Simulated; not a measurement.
# SrRb3Be2F8, PBE: a self-consistent calculation at fixed positions

Program: an electronic-structure code (development build), plane waves with its own PAW datasets. The cell is a known structure type with other elements put in, then strained and with its atoms displaced. It was generated, and needn't be a real material.

## Input

Lengths are in Å, energies in eV and positions fractional. Keys for the starting density, mixing and convergence are left out.

```yaml
crystal:
  lattice:
    - [5.839255, -0.016745, 0.050928]
    - [-2.934129, 5.142061, -0.058828]
    - [0.066289, -0.050147, 7.663698]
  atoms:
    - { symbol: Sr, position: [0.003263, 0.018555, 0.997688] }
    - { symbol: Rb, position: [0.97237, 0.971263, 0.498121] }
    - { symbol: Rb, position: [0.300304, 0.66262, 0.139174] }
    - { symbol: Rb, position: [0.6899, 0.342689, 0.843832] }
    - { symbol: Be, position: [0.33105, 0.685383, 0.757618] }
    - { symbol: Be, position: [0.698606, 0.321755, 0.250424] }
    - { symbol: F, position: [0.359959, 0.687553, 0.528492] }
    - { symbol: F, position: [0.656624, 0.325961, 0.429232] }
    - { symbol: F, position: [0.199196, 0.821948, 0.856635] }
    - { symbol: F, position: [0.185192, 0.352846, 0.833572] }
    - { symbol: F, position: [0.627317, 0.818036, 0.83122] }
    - { symbol: F, position: [0.832931, 0.213196, 0.151545] }
    - { symbol: F, position: [0.339703, 0.141929, 0.187503] }
    - { symbol: F, position: [0.814527, 0.648288, 0.170587] }
kpoints:
  mp_grid: { grid: [4, 4, 3], shift: [0.5, 0.5, 0.0] }
magnetization:
  spin_polarized: false
scf:
  occupations: { method: fermi_dirac, width: 0.0235 }
  lower_state_search: "off"
hamiltonian:
  pseudopotentials: { kind: paw }
  xc: pbe
basis:
  ecutwfc: 420
```

## Result

- Free energy: -20014.6113 eV per cell, -1429.6151 eV per atom (its zero depends on the PAW datasets)
- Energy extrapolated to zero smearing: -20014.6093 eV per cell
- Valence electrons: 97
- k-points at the start of the run: 24
- Spin: not polarised

Electrons near each atom are the smooth valence density's integral over a sphere (radii in Å: Sr 1.40, Rb 1.40, Be 1.31, F 0.96). The spheres may overlap, only waves up to 11 Å⁻¹ are summed, and the values aren't ionic charges.

| Atom | Electrons |
|---|---|
| Sr 1 | 8.42 |
| Rb 2 | 7.45 |
| Rb 3 | 7.53 |
| Rb 4 | 7.50 |
| Be 5 | 3.94 |
| Be 6 | 5.71 |
| F 7 | 6.67 |
| F 8 | 6.79 |
| F 9 | 6.80 |
| F 10 | 6.75 |
| F 11 | 6.77 |
| F 12 | 6.85 |
| F 13 | 6.73 |
| F 14 | 6.73 |

Long-wave Fourier components of the smooth valence density, as its integral over the cell times exp(-iG·r), in electrons:

| h k l | d, Å | Re | Im |
|---|---|---|---|
| 0 0 1 | 7.662 | 17.8 | -1.89 |
| 0 1 0 | 5.133 | 3.44 | 1.15 |
| 1 -1 0 | 5.087 | -0.42 | 0.21 |
| 1 0 0 | 5.063 | 2.86 | -0.11 |
| 0 1 -1 | 4.290 | 10.8 | -1.35 |
| 1 -1 1 | 4.281 | -9.04 | 2.08 |
| 1 0 1 | 4.241 | 13.7 | -3.61 |
| 0 1 1 | 4.239 | -3.68 | -0.99 |
| 1 0 -1 | 4.208 | 1.24 | -0.77 |
| 1 -1 -1 | 4.197 | 12.1 | -0.42 |
| 0 0 2 | 3.831 | -0.56 | 3.84 |
| 1 -1 2 | 3.092 | 6.95 | 3.57 |
| 0 1 -2 | 3.090 | 3.03 | 3.98 |
| 1 0 2 | 3.068 | 4.33 | -3.87 |

This state isn't known to be the ground state.
